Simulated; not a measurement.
# LiBa2IrO6, a composed functional: a self-consistent calculation at fixed positions

Program: an electronic-structure code (development build), plane waves with its own PAW datasets. The cell is a known structure type with other elements put in, at an estimated volume. It was generated, and needn't be a real material.

## Input

Lengths are in Å, energies in eV and positions fractional. Keys for the starting density, mixing and convergence are left out.

```yaml
crystal:
  lattice:
    - [0.0, 4.095368, 4.095368]
    - [4.095368, 0.0, 4.095368]
    - [4.095368, 4.095368, 0.0]
  atoms:
    - { symbol: Li, position: [0.5, 0.5, 0.5] }
    - { symbol: Ba, position: [0.25, 0.25, 0.25] }
    - { symbol: Ba, position: [0.75, 0.75, 0.75] }
    - { symbol: Ir, position: [0.0, 0.0, 0.0] }
    - { symbol: O, position: [0.767, 0.233, 0.233] }
    - { symbol: O, position: [0.233, 0.767, 0.233] }
    - { symbol: O, position: [0.233, 0.767, 0.767] }
    - { symbol: O, position: [0.767, 0.233, 0.767] }
    - { symbol: O, position: [0.233, 0.233, 0.767] }
    - { symbol: O, position: [0.767, 0.767, 0.233] }
kpoints:
  mp_grid: { grid: [2, 2, 2], shift: [0, 0, 0] }
magnetization:
  spin_polarized: false
scf:
  occupations: { method: fermi_dirac }
hamiltonian:
  pseudopotentials: { kind: paw }
  xc:
    exchange: pbe
    correlation: pbe
    exx: { coeff: 0.137, omega: 0.277 }
total_charge: -2
basis:
  ecutwfc: 420
```

## Result

The hybrid ran on the mesh above. Its free energy and density were then corrected to a 4×4×4 mesh, by adding the change that a PBE run showed between the two meshes.

- Free energy: -27432.0876 eV per cell, -2743.2088 eV per atom (its zero depends on the PAW datasets)
- Valence electrons: 78
- k-points at the start of the run: 3
- Spin: not polarised

Electrons near each atom are the smooth valence density's integral over a sphere (radii in Å: Li 1.40, Ba 1.40, Ir 1.40, O 0.95). The spheres may overlap, only waves up to 11 Å⁻¹ are summed, and the values aren't ionic charges.

| Atom | Electrons |
|---|---|
| Li 1 | 3.07 |
| Ba 2 | 7.46 |
| Ba 3 | 7.46 |
| Ir 4 | 17.37 |
| O 5 | 5.76 |
| O 6 | 5.76 |
| O 7 | 5.76 |
| O 8 | 5.76 |
| O 9 | 5.76 |
| O 10 | 5.76 |

Long-wave Fourier components of the smooth valence density, as its integral over the cell times exp(-iG·r), in electrons:

| h k l | d, Å | Re | Im |
|---|---|---|---|
| 0 0 1 | 4.729 | 14.4 | 0.00 |
| 0 1 0 | 4.729 | 14.4 | 0.00 |
| 1 0 0 | 4.729 | 14.4 | 0.00 |
| 1 1 1 | 4.729 | 14.4 | 0.00 |
| 0 1 1 | 4.095 | 14.5 | 0.00 |
| 1 0 1 | 4.095 | 14.5 | 0.00 |
| 1 1 0 | 4.095 | 14.5 | 0.00 |
| 0 1 -1 | 2.896 | 9.08 | 0.00 |
| 1 0 -1 | 2.896 | 9.08 | 0.00 |
| 1 1 2 | 2.896 | 9.08 | 0.00 |
| 1 2 1 | 2.896 | 9.08 | 0.00 |
| 1 -1 0 | 2.896 | 9.08 | 0.00 |
| 2 1 1 | 2.896 | 9.08 | 0.00 |
| 0 1 2 | 2.470 | 5.43 | 0.00 |

This state isn't known to be the ground state.
